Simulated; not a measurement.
# Ir6Ge5B2, r2SCAN: a self-consistent calculation at fixed positions

Program: an electronic-structure code (development build), plane waves with its own PAW datasets. The cell is a slab in vacuum. It was generated, and needn't be a real material.

## Input

Lengths are in Å, energies in eV and positions fractional. Keys for the starting density, mixing and convergence are left out.

```yaml
crystal:
  lattice:
    - [6.355906, 0.0, 0.0]
    - [-3.248648, 7.495631, 0.0]
    - [0.0, 0.0, 20.24976315]
  atoms:
    - { symbol: Ir, position: [0.456619, 0.406274, 0.56164835] }
    - { symbol: Ir, position: [0.029945, 0.297014, 0.42328038] }
    - { symbol: Ir, position: [0.777789, 0.790906, 0.42292606] }
    - { symbol: Ir, position: [0.339559, 0.157663, 0.46614818] }
    - { symbol: Ir, position: [0.128548, 0.532401, 0.50921194] }
    - { symbol: Ir, position: [0.895644, 0.026812, 0.51635803] }
    - { symbol: Ge, position: [0.735964, 0.460297, 0.45283843] }
    - { symbol: Ge, position: [0.550386, 0.106454, 0.580242] }
    - { symbol: Ge, position: [0.567807, 0.732007, 0.53464299] }
    - { symbol: Ge, position: [0.626725, 0.037789, 0.42233888] }
    - { symbol: Ge, position: [0.1168, 0.842612, 0.49749998] }
    - { symbol: B, position: [0.021648, 0.044655, 0.419758] }
    - { symbol: B, position: [0.144071, 0.286612, 0.51413347] }
kpoints:
  mp_grid: { grid: [3, 3, 1], shift: [0.0, 0.0, 0.0] }
magnetization:
  spin_polarized: false
scf:
  occupations: { method: fermi_dirac }
  lower_state_search: "off"
hamiltonian:
  pseudopotentials: { kind: paw }
  xc: r2scan
efield:
  axis: 3
  dipole_correction: true
basis:
  ecutwfc: 500
```

## Result

- Free energy: -93510.9672 eV per cell, -7193.1513 eV per atom (its zero depends on the PAW datasets)
- Energy extrapolated to zero smearing: -93510.8489 eV per cell
- Valence electrons: 178
- k-points at the start of the run: 5
- Spin: not polarised

Electrons near each atom are the smooth valence density's integral over a sphere (radii in Å: Ir 1.40, Ge 1.40, B 1.15). The spheres may overlap, only waves up to 11 Å⁻¹ are summed, and the values aren't ionic charges.

| Atom | Electrons |
|---|---|
| Ir 1 | 15.94 |
| Ir 2 | 16.30 |
| Ir 3 | 16.18 |
| Ir 4 | 16.27 |
| Ir 5 | 16.11 |
| Ir 6 | 16.40 |
| Ge 7 | 12.82 |
| Ge 8 | 12.54 |
| Ge 9 | 12.95 |
| Ge 10 | 12.95 |
| Ge 11 | 13.09 |
| B 12 | 3.36 |
| B 13 | 3.58 |

Long-wave Fourier components of the smooth valence density, as its integral over the cell times exp(-iG·r), in electrons:

| h k l | d, Å | Re | Im |
|---|---|---|---|
| 0 0 1 | 20.250 | -166 | -12.3 |
| 0 0 2 | 10.125 | 132 | 20.7 |
| 0 1 0 | 7.496 | 12.9 | -14.7 |
| 0 1 1 | 7.029 | -11.6 | 7.65 |
| 0 1 -1 | 7.029 | -10.5 | 17.0 |
| 0 0 3 | 6.750 | -87.0 | -22.6 |
| 0 1 2 | 6.024 | 8.04 | 2.25 |
| 0 1 -2 | 6.024 | 4.63 | -14.0 |
| 1 -1 0 | 5.871 | 15.2 | 7.61 |
| 1 0 0 | 5.832 | -2.95 | 13.2 |
| 1 -1 1 | 5.639 | -10.9 | -7.78 |
| 1 -1 -1 | 5.639 | -18.1 | -4.77 |
| 1 0 1 | 5.604 | 9.85 | -24.7 |
| 1 0 -1 | 5.604 | -7.19 | 4.03 |

This state isn't known to be the ground state.
